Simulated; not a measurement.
# ClBi2O4TmPb2F2Br2, PBE: a self-consistent calculation at fixed positions

Program: an electronic-structure code (development build), plane waves with its own PAW datasets. The cell is a stack of two films. It was generated, and needn't be a real material.

## Input

Lengths are in Å, energies in eV and positions fractional. Keys for the starting density, mixing and convergence are left out.

```yaml
crystal:
  lattice:
    - [4.105506, 0.114889, -0.04873]
    - [-0.235966, -8.014955, 0.274866]
    - [-0.105112, -0.288672, 8.122293]
  atoms:
    - { symbol: Cl, position: [0.121652, 0.473656, 0.346152] }
    - { symbol: Bi, position: [0.597152, 0.697804, 0.106754] }
    - { symbol: Bi, position: [0.61254, 0.252203, 0.114984] }
    - { symbol: O, position: [0.629376, 0.817726, 0.339697] }
    - { symbol: O, position: [0.123072, 0.829204, 0.116666] }
    - { symbol: O, position: [0.598058, 0.112292, 0.337646] }
    - { symbol: O, position: [0.097877, 0.122109, 0.113604] }
    - { symbol: Tm, position: [0.116335, 0.972177, 0.340818] }
    - { symbol: Pb, position: [0.398517, 0.821034, 0.584126] }
    - { symbol: Pb, position: [0.889037, 0.422594, 0.831619] }
    - { symbol: F, position: [0.401483, 0.619631, 0.823992] }
    - { symbol: F, position: [0.902959, 0.629161, 0.590452] }
    - { symbol: Br, position: [0.414373, 0.272302, 0.588703] }
    - { symbol: Br, position: [0.90539, 0.978434, 0.8182] }
kpoints:
  mp_grid: { grid: [5, 3, 3], shift: [0.5, 0.0, 0.0] }
magnetization:
  spin_polarized: false
scf:
  occupations: { method: fermi_dirac }
  lower_state_search: "off"
hamiltonian:
  pseudopotentials: { kind: paw }
  xc: pbe
basis:
  ecutwfc: 420
```

## Result

- Free energy: -72048.8552 eV per cell, -5146.3468 eV per atom (its zero depends on the PAW datasets)
- Energy extrapolated to zero smearing: -72048.6048 eV per cell
- Valence electrons: 140
- k-points at the start of the run: 23
- Spin: not polarised

Electrons near each atom are the smooth valence density's integral over a sphere (radii in Å: Cl 1.28, Bi 1.40, O 0.95, Tm 1.40, Pb 1.40, F 0.96, Br 1.40). The spheres may overlap, only waves up to 11 Å⁻¹ are summed, and the values aren't ionic charges.

| Atom | Electrons |
|---|---|
| Cl 1 | 6.13 |
| Bi 2 | 12.64 |
| Bi 3 | 12.81 |
| O 4 | 5.67 |
| O 5 | 5.59 |
| O 6 | 5.66 |
| O 7 | 5.62 |
| Tm 8 | 21.20 |
| Pb 9 | 11.99 |
| Pb 10 | 11.84 |
| F 11 | 6.67 |
| F 12 | 6.65 |
| Br 13 | 5.99 |
| Br 14 | 6.02 |

Long-wave Fourier components of the smooth valence density, as its integral over the cell times exp(-iG·r), in electrons:

| h k l | d, Å | Re | Im |
|---|---|---|---|
| 0 0 1 | 8.106 | -2.27 | -22.2 |
| 0 1 0 | 7.991 | 14.1 | 14.3 |
| 0 1 1 | 5.897 | -15.2 | -38.0 |
| 0 1 -1 | 5.505 | -11.7 | 17.7 |
| 1 0 0 | 4.100 | 0.85 | -2.38 |
| 0 0 2 | 4.053 | -11.4 | -1.11 |
| 0 2 0 | 3.995 | -2.08 | 5.14 |
| 1 -1 0 | 3.734 | -0.22 | -11.0 |
| 0 1 2 | 3.719 | 0.00 | 10.4 |
| 1 0 -1 | 3.691 | 2.58 | 15.1 |
| 0 2 1 | 3.686 | -13.8 | -8.38 |
| 1 0 1 | 3.627 | -8.70 | 12.8 |
| 1 1 0 | 3.567 | 14.2 | -19.0 |
| 0 1 -2 | 3.518 | -8.26 | -4.85 |

This state isn't known to be the ground state.
